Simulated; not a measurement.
# Ca2Ni3S2, r2SCAN +U: a self-consistent calculation at fixed positions

Program: an electronic-structure code (development build), plane waves with its own PAW datasets. The cell is a known structure type with other elements put in, at an estimated volume. It was generated, and needn't be a real material.

## Input

Lengths are in Å, energies in eV and positions fractional. Keys for the starting density, mixing and convergence are left out.

```yaml
crystal:
  lattice:
    - [0.0, -3.07517523, 4.41701175]
    - [2.60475695, -1.6345963, -4.41701175]
    - [2.95557974, 1.6345963, 4.41701175]
  atoms:
    - { symbol: Ca, position: [0.0, 0.0, 0.0] }
    - { symbol: Ni, position: [0.0, 0.5, 0.5] }
    - { symbol: Ni, position: [0.5, 0.0, 0.5] }
    - { symbol: Ni, position: [0.0, 0.0, 0.5] }
    - { symbol: S, position: [0.721, 0.279, 0.837] }
    - { symbol: S, position: [0.279, 0.721, 0.163] }
    - { symbol: Ca, position: [0.5, 0.5, 0.5] }
kpoints:
  mp_grid: { grid: [4, 4, 4], shift: [0.0, 0.0, 0.5] }
magnetization:
  spin_polarized: true
scf:
  occupations: { method: fermi_dirac }
hamiltonian:
  pseudopotentials: { kind: paw }
  xc: r2scan
  hubbard:
    projectors: all-electron-ortho-atomic
    sites: [{ species: Ni, l: d, u_eff: 4.69 }]
basis:
  ecutwfc: 500
```

## Result

- Free energy: -22991.5140 eV per cell, -3284.5020 eV per atom (its zero depends on the PAW datasets)
- Energy extrapolated to zero smearing: -22991.4915 eV per cell
- Valence electrons: 86
- k-points at the start of the run: 32 (the crystal's symmetry wasn't imposed)
- Spin: collinear, with every site's spin moment under 0.01 μB

Electrons near each atom are the smooth valence density's integral over a sphere (radii in Å: Ca 1.40, Ni 1.38, S 1.32). The spheres may overlap, only waves up to 11 Å⁻¹ are summed, and the values aren't ionic charges.

| Atom | Electrons |
|---|---|
| Ca 1 | 8.54 |
| Ni 2 | 18.12 |
| Ni 3 | 18.12 |
| Ni 4 | 18.12 |
| S 5 | 5.56 |
| S 6 | 5.56 |
| Ca 7 | 8.63 |

Long-wave Fourier components of the smooth valence density, as its integral over the cell times exp(-iG·r), in electrons:

| h k l | d, Å | Re | Im |
|---|---|---|---|
| 0 0 1 | 4.611 | -43.4 | 0.00 |
| 1 0 0 | 4.417 | 14.3 | 0.00 |
| 0 1 0 | 4.417 | 14.3 | 0.00 |
| 1 -1 1 | 4.417 | 14.3 | 0.00 |
| 0 1 -1 | 3.865 | -8.57 | 0.00 |
| 1 0 1 | 3.865 | -8.57 | 0.00 |
| 1 -1 0 | 3.865 | -8.57 | 0.00 |
| 1 0 -1 | 2.777 | 0.54 | 0.00 |
| 1 -1 2 | 2.777 | 0.54 | 0.00 |
| 0 1 1 | 2.777 | 0.54 | 0.00 |
| 1 1 0 | 2.691 | 1.37 | 0.00 |
| 2 -1 1 | 2.691 | 1.37 | 0.00 |
| 1 -2 1 | 2.691 | 1.37 | 0.00 |
| 0 1 -2 | 2.379 | 9.40 | 0.00 |

This state isn't known to be the ground state.
